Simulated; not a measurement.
# Be2O2, PBE with spin-orbit coupling: a self-consistent calculation at fixed positions

Program: an electronic-structure code (development build), plane waves with its own PAW datasets. The cell matches entry 9016297 of the Crystallography Open Database, at 1.032 times its volume per atom.

## Input

Lengths are in Å, energies in eV and positions fractional. Keys for the starting density, mixing and convergence are left out.

```yaml
crystal:
  lattice:
    - [2.71125941, 0.0, 0.0]
    - [-1.35562971, 2.34802017, 0.0]
    - [0.0, 0.0, 4.39791498]
  atoms:
    - { symbol: Be, position: [0.33333, 0.66667, 0.0] }
    - { symbol: Be, position: [0.66666, 0.33333, 0.5] }
    - { symbol: O, position: [0.33333, 0.66667, 0.3783] }
    - { symbol: O, position: [0.66666, 0.33333, 0.8783] }
kpoints:
  mp_grid: { grid: [8, 8, 4], shift: [0.0, 0.0, 0.0] }
magnetization:
  noncollinear: true
  spin_orbit: true
scf:
  occupations: { method: fermi_dirac }
hamiltonian:
  pseudopotentials: { kind: paw_fr }
  xc: pbe
basis:
  ecutwfc: 420
```

## Result

- Free energy: -1326.4115 eV per cell, -331.6029 eV per atom (its zero depends on the PAW datasets)
- Energy extrapolated to zero smearing: -1326.4115 eV per cell
- Valence electrons: 16
- k-points at the start of the run: 30
- Spin: spinor wavefunctions, with every site's spin moment under 0.01 μB

Electrons near each atom are the smooth valence density's integral over a sphere (radii in Å: Be 1.31, O 0.95). The spheres may overlap, only waves up to 11 Å⁻¹ are summed, and the values aren't ionic charges.

| Atom | Electrons |
|---|---|
| Be 1 | 4.31 |
| Be 2 | 4.31 |
| O 3 | 5.93 |
| O 4 | 5.93 |

Long-wave Fourier components of the smooth valence density, as its integral over the cell times exp(-iG·r), in electrons:

| h k l | d, Å | Re | Im |
|---|---|---|---|
| 0 1 0 | 2.348 | -4.01 | 0.00 |
| 1 0 0 | 2.348 | -4.01 | 0.00 |
| 1 -1 0 | 2.348 | -4.01 | 0.00 |
| 0 0 2 | 2.199 | 0.66 | 7.00 |
| 0 1 1 | 2.071 | 3.89 | -3.82 |
| 0 1 -1 | 2.071 | -3.89 | -3.82 |
| 1 0 1 | 2.071 | -3.89 | 3.82 |
| 1 0 -1 | 2.071 | 3.89 | 3.82 |
| 1 -1 1 | 2.071 | 3.89 | -3.82 |
| 1 -1 -1 | 2.071 | -3.89 | -3.82 |
| 0 1 2 | 1.605 | -0.09 | -2.09 |
| 0 1 -2 | 1.605 | -0.09 | 2.09 |
| 1 0 2 | 1.605 | -0.09 | -2.09 |
| 1 0 -2 | 1.605 | -0.09 | 2.09 |

This state isn't known to be the ground state.
